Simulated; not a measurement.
# CdMgC2O6, r2SCAN: a self-consistent calculation at fixed positions

Program: an electronic-structure code (development build), plane waves with its own PAW datasets. The cell is strained, with displaced atoms. It was generated, and needn't be a real material.

## Input

Lengths are in Å, energies in eV and positions fractional. Keys for the starting density, mixing and convergence are left out.

```yaml
crystal:
  lattice:
    - [2.451498, 4.261515, 0.008726]
    - [-2.418553, 4.242494, -0.011433]
    - [0.01102, -2.836375, 5.317293]
  atoms:
    - { symbol: Cd, position: [0.973542, 0.996032, 0.915084] }
    - { symbol: Mg, position: [0.464219, 0.529463, 0.505197] }
    - { symbol: C, position: [0.283697, 0.239702, 0.735315] }
    - { symbol: C, position: [0.724252, 0.796373, 0.24527] }
    - { symbol: O, position: [0.775566, 0.747219, 0.89436] }
    - { symbol: O, position: [0.313606, 0.775531, 0.787899] }
    - { symbol: O, position: [0.749872, 0.310207, 0.79853] }
    - { symbol: O, position: [0.239389, 0.252037, 0.194099] }
    - { symbol: O, position: [0.638341, 0.261363, 0.16859] }
    - { symbol: O, position: [0.232521, 0.626314, 0.143457] }
kpoints:
  mp_grid: { grid: [5, 5, 4], shift: [0.5, 0.5, 0.5] }
magnetization:
  spin_polarized: false
scf:
  occupations: { method: fermi_dirac }
  lower_state_search: "off"
hamiltonian:
  pseudopotentials: { kind: paw }
  xc: r2scan
basis:
  ecutwfc: 500
```

## Result

- Free energy: -14073.4746 eV per cell, -1407.3475 eV per atom (its zero depends on the PAW datasets)
- Energy extrapolated to zero smearing: -14073.3808 eV per cell
- Valence electrons: 74
- k-points at the start of the run: 50
- Spin: not polarised

Electrons near each atom are the smooth valence density's integral over a sphere (radii in Å: Cd 1.40, Mg 1.40, C 1.06, O 0.95). The spheres may overlap, only waves up to 11 Å⁻¹ are summed, and the values aren't ionic charges.

| Atom | Electrons |
|---|---|
| Cd 1 | 20.95 |
| Mg 2 | 9.75 |
| C 3 | 2.83 |
| C 4 | 2.81 |
| O 5 | 5.53 |
| O 6 | 5.75 |
| O 7 | 5.87 |
| O 8 | 5.48 |
| O 9 | 5.41 |
| O 10 | 5.39 |

Long-wave Fourier components of the smooth valence density, as its integral over the cell times exp(-iG·r), in electrons:

| h k l | d, Å | Re | Im |
|---|---|---|---|
| 0 0 1 | 5.316 | 21.2 | 8.76 |
| 1 1 -1 | 4.109 | -1.58 | -7.26 |
| 1 0 0 | 4.105 | 3.19 | -0.06 |
| 0 1 0 | 4.065 | 3.70 | 0.47 |
| 1 1 0 | 3.751 | 23.7 | 6.52 |
| 0 1 -1 | 3.736 | 22.7 | -7.88 |
| 1 0 -1 | 3.733 | 24.0 | -2.23 |
| 1 0 1 | 2.915 | 12.5 | 11.6 |
| 1 1 -2 | 2.909 | 5.83 | -5.63 |
| 0 1 1 | 2.885 | 10.9 | 8.45 |
| 0 0 2 | 2.658 | -2.99 | 8.21 |
| 0 1 -2 | 2.552 | 7.11 | -6.86 |
| 1 1 1 | 2.551 | 9.93 | 13.5 |
| 1 0 -2 | 2.541 | 12.3 | -9.54 |

This state isn't known to be the ground state.
